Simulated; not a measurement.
# Sr2Re2O6, PBEsol +U: a self-consistent calculation at fixed positions

Program: an electronic-structure code (development build), plane waves with its own PAW datasets. The cell is a known structure type with other elements put in, at an estimated volume. It was generated, and needn't be a real material.

## Input

Lengths are in Å, energies in eV and positions fractional. Keys for the starting density, mixing and convergence are left out.

```yaml
crystal:
  lattice:
    - [3.75030172, 0.0, 3.75030172]
    - [0.0, 3.75030172, 0.0]
    - [3.75030172, 0.0, -3.75030172]
  atoms:
    - { symbol: Sr, position: [0.0, 0.0, 0.0] }
    - { symbol: Sr, position: [0.5, 0.0, 0.5] }
    - { symbol: Re, position: [0.0, 0.5, 0.5], spin: 2.0 }
    - { symbol: Re, position: [0.5, 0.5, 0.0], spin: -2.0 }
    - { symbol: O, position: [0.25, 0.5, 0.75] }
    - { symbol: O, position: [0.75, 0.5, 0.25] }
    - { symbol: O, position: [0.0, 0.0, 0.5] }
    - { symbol: O, position: [0.5, 0.0, 0.0] }
    - { symbol: O, position: [0.25, 0.5, 0.25] }
    - { symbol: O, position: [0.75, 0.5, 0.75] }
kpoints:
  mp_grid: { grid: [4, 5, 4], shift: [0.5, 0.0, 0.5] }
magnetization:
  spin_polarized: true
scf:
  occupations: { method: fermi_dirac, width: 0.1105 }
hamiltonian:
  pseudopotentials: { kind: paw }
  xc: pbesol
  hubbard:
    projectors: all-electron-ortho-atomic
    sites:
      - { species: Re, l: d, u_eff: 1.63 }
      - { species: O, l: p, u_eff: 0.0 }
    v: [{ species: [Re, O], l: [d, p], v: 0.34, r_cut: 2.25 }]
basis:
  ecutwfc: 420
```

## Result

- Free energy: -31824.8555 eV per cell, -3182.4856 eV per atom (its zero depends on the PAW datasets)
- Energy extrapolated to zero smearing: -31824.7710 eV per cell
- Valence electrons: 86
- k-points at the start of the run: 9
- Spin: collinear
- Total spin moment of the cell: about -0.7 μB

Electrons near each atom are the smooth valence density's integral over a sphere (radii in Å: Sr 1.40, Re 1.40, O 0.95). The spheres may overlap, only waves up to 11 Å⁻¹ are summed, and the values aren't ionic charges. The spin moments are the program's own, from other spheres that don't overlap.

| Atom | Electrons | Spin moment, μB |
|---|---|---|
| Sr 1 | 8.20 | 0.00 |
| Sr 2 | 8.20 | 0.00 |
| Re 3 | 15.54 | 0.10 |
| Re 4 | 15.54 | -0.35 |
| O 5 | 5.94 | -0.01 |
| O 6 | 5.94 | -0.01 |
| O 7 | 5.93 | -0.04 |
| O 8 | 5.94 | -0.05 |
| O 9 | 5.94 | -0.01 |
| O 10 | 5.94 | -0.01 |

Long-wave Fourier components of the smooth valence density, as its integral over the cell times exp(-iG·r), in electrons:

| h k l | d, Å | Re | Im |
|---|---|---|---|
| 0 1 0 | 3.750 | -18.1 | 0.00 |
| 1 0 1 | 3.750 | -18.1 | 0.00 |
| 1 0 -1 | 3.750 | -18.1 | 0.00 |
| 0 0 2 | 2.652 | 13.9 | 0.00 |
| 1 1 1 | 2.652 | 13.9 | 0.00 |
| 1 1 -1 | 2.652 | 13.9 | 0.00 |
| 1 -1 1 | 2.652 | 13.9 | 0.00 |
| 1 -1 -1 | 2.652 | 13.9 | 0.00 |
| 2 0 0 | 2.652 | 13.9 | 0.00 |
| 0 1 2 | 2.165 | 15.1 | 0.00 |
| 0 1 -2 | 2.165 | 15.1 | 0.00 |
| 2 1 0 | 2.165 | 15.1 | 0.00 |
| 2 -1 0 | 2.165 | 15.1 | 0.00 |
| 0 2 0 | 1.875 | 28.3 | 0.00 |

This state isn't known to be the ground state.
